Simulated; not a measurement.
# Os2LuSi2, PBE with spin-orbit coupling: a self-consistent calculation at fixed positions

Program: an electronic-structure code (development build), plane waves with its own PAW datasets. The cell matches entry 1538244 of the Crystallography Open Database, at 0.964 times its volume per atom.

## Input

Lengths are in Å, energies in eV and positions fractional. Keys for the starting density, mixing and convergence are left out.

```yaml
crystal:
  lattice:
    - [-2.03448394, 2.03448394, 4.72775409]
    - [2.03448394, -2.03448394, 4.72775409]
    - [2.03448394, 2.03448394, -4.72775409]
  atoms:
    - { symbol: Os, position: [0.75, 0.25, 0.5], spin: 2, spin_axis: [0.36761, 0.36761, -0.85424] }
    - { symbol: Os, position: [0.25, 0.75, 0.5], spin: -2, spin_axis: [0.36761, 0.36761, -0.85424] }
    - { symbol: Lu, position: [0.0, 0.0, 0.0] }
    - { symbol: Si, position: [0.375, 0.375, 0.0] }
    - { symbol: Si, position: [0.625, 0.625, 0.0] }
kpoints:
  mp_grid: { grid: [5, 5, 6], shift: [0.0, 0.0, 0.5] }
magnetization:
  noncollinear: true
  spin_orbit: true
scf:
  occupations: { method: gaussian, width: 0.0173 }
hamiltonian:
  pseudopotentials: { kind: paw_fr }
  xc: pbe
basis:
  ecutwfc: 420
```

## Result

- Free energy: -38851.9632 eV per cell, -7770.3926 eV per atom (its zero depends on the PAW datasets)
- Energy extrapolated to zero smearing: -38851.9630 eV per cell
- Valence electrons: 65
- k-points at the start of the run: 90
- Spin: spinor wavefunctions, with every site's spin moment under 0.01 μB

Electrons near each atom are the smooth valence density's integral over a sphere (radii in Å: Os 1.40, Lu 1.40, Si 1.40). The spheres may overlap, only waves up to 11 Å⁻¹ are summed, and the values aren't ionic charges.

| Atom | Electrons |
|---|---|
| Os 1 | 15.30 |
| Os 2 | 15.30 |
| Lu 3 | 22.91 |
| Si 4 | 4.38 |
| Si 5 | 4.38 |

Long-wave Fourier components of the smooth valence density, as its integral over the cell times exp(-iG·r), in electrons:

| h k l | d, Å | Re | Im |
|---|---|---|---|
| 1 1 -1 | 4.728 | -4.29 | 0.00 |
| 0 1 0 | 3.738 | 16.7 | 0.00 |
| 0 1 -1 | 3.738 | 16.7 | 0.00 |
| 1 0 0 | 3.738 | 16.7 | 0.00 |
| 1 0 -1 | 3.738 | 16.7 | 0.00 |
| 0 0 1 | 2.877 | 1.24 | 0.00 |
| 1 -1 0 | 2.877 | 1.25 | 0.00 |
| 1 2 -2 | 2.492 | 16.0 | 0.00 |
| 1 2 -1 | 2.492 | 16.0 | 0.00 |
| 2 1 -2 | 2.492 | 16.0 | 0.00 |
| 2 1 -1 | 2.492 | 16.0 | 0.00 |
| 0 2 -1 | 2.458 | 29.3 | 0.00 |
| 1 1 0 | 2.458 | 29.3 | 0.00 |
| 1 1 -2 | 2.458 | 29.3 | 0.00 |

This state isn't known to be the ground state.
